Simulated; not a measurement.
# Ge4Ni2Dy2, LDA: a self-consistent calculation at fixed positions

Program: an electronic-structure code (development build), plane waves with its own PAW datasets. The cell is a known structure type with other elements put in, at an estimated volume. It was generated, and needn't be a real material.

## Input

Lengths are in Å, energies in eV and positions fractional. Keys for the starting density, mixing and convergence are left out.

```yaml
crystal:
  lattice:
    - [4.1326049, 0.0, 0.0]
    - [2.06630195, -8.22857999, 0.0]
    - [0.0, 0.0, -4.05533114]
  atoms:
    - { symbol: Ge, position: [0.4508, 0.0984, 0.75] }
    - { symbol: Ge, position: [0.5492, 0.9016, 0.25] }
    - { symbol: Ge, position: [0.7482, 0.5036, 0.75] }
    - { symbol: Ge, position: [0.2518, 0.4964, 0.25] }
    - { symbol: Ni, position: [0.3167, 0.3666, 0.75] }
    - { symbol: Ni, position: [0.6833, 0.6334, 0.25] }
    - { symbol: Dy, position: [0.105, 0.79, 0.75] }
    - { symbol: Dy, position: [0.895, 0.21, 0.25] }
kpoints:
  mp_grid: { grid: [5, 3, 5], shift: [0.5, 0.0, 0.5] }
magnetization:
  spin_polarized: false
scf:
  occupations: { method: gaussian, width: 0.0306 }
  lower_state_search: "off"
hamiltonian:
  pseudopotentials: { kind: paw }
  xc: lda
basis:
  ecutwfc: 420
```

## Result

- Free energy: -49189.3901 eV per cell, -6148.6738 eV per atom (its zero depends on the PAW datasets)
- Energy extrapolated to zero smearing: -49189.3504 eV per cell
- Valence electrons: 132
- k-points at the start of the run: 24
- Spin: not polarised

Electrons near each atom are the smooth valence density's integral over a sphere (radii in Å: Ge 1.40, Ni 1.38, Dy 1.40). The spheres may overlap, only waves up to 11 Å⁻¹ are summed, and the values aren't ionic charges.

| Atom | Electrons |
|---|---|
| Ge 1 | 13.17 |
| Ge 2 | 13.17 |
| Ge 3 | 13.26 |
| Ge 4 | 13.26 |
| Ni 5 | 18.21 |
| Ni 6 | 18.21 |
| Dy 7 | 17.98 |
| Dy 8 | 17.98 |

Long-wave Fourier components of the smooth valence density, as its integral over the cell times exp(-iG·r), in electrons:

| h k l | d, Å | Re | Im |
|---|---|---|---|
| 0 1 0 | 8.229 | -18.7 | 0.00 |
| 0 2 0 | 4.114 | -0.19 | 0.00 |
| 1 0 0 | 4.008 | -10.1 | 0.00 |
| 1 1 0 | 4.008 | -10.1 | 0.00 |
| 0 1 1 | 3.638 | 6.28 | 0.00 |
| 0 1 -1 | 3.638 | -6.28 | 0.00 |
| 1 2 0 | 3.301 | 4.90 | 0.00 |
| 1 -1 0 | 3.301 | 4.90 | 0.00 |
| 0 2 1 | 2.888 | -19.7 | 0.00 |
| 0 2 -1 | 2.888 | 19.7 | 0.00 |
| 1 0 1 | 2.851 | 26.1 | 0.00 |
| 1 0 -1 | 2.851 | -26.1 | 0.00 |
| 1 1 1 | 2.851 | -26.1 | 0.00 |
| 1 1 -1 | 2.851 | 26.1 | 0.00 |

This state isn't known to be the ground state.
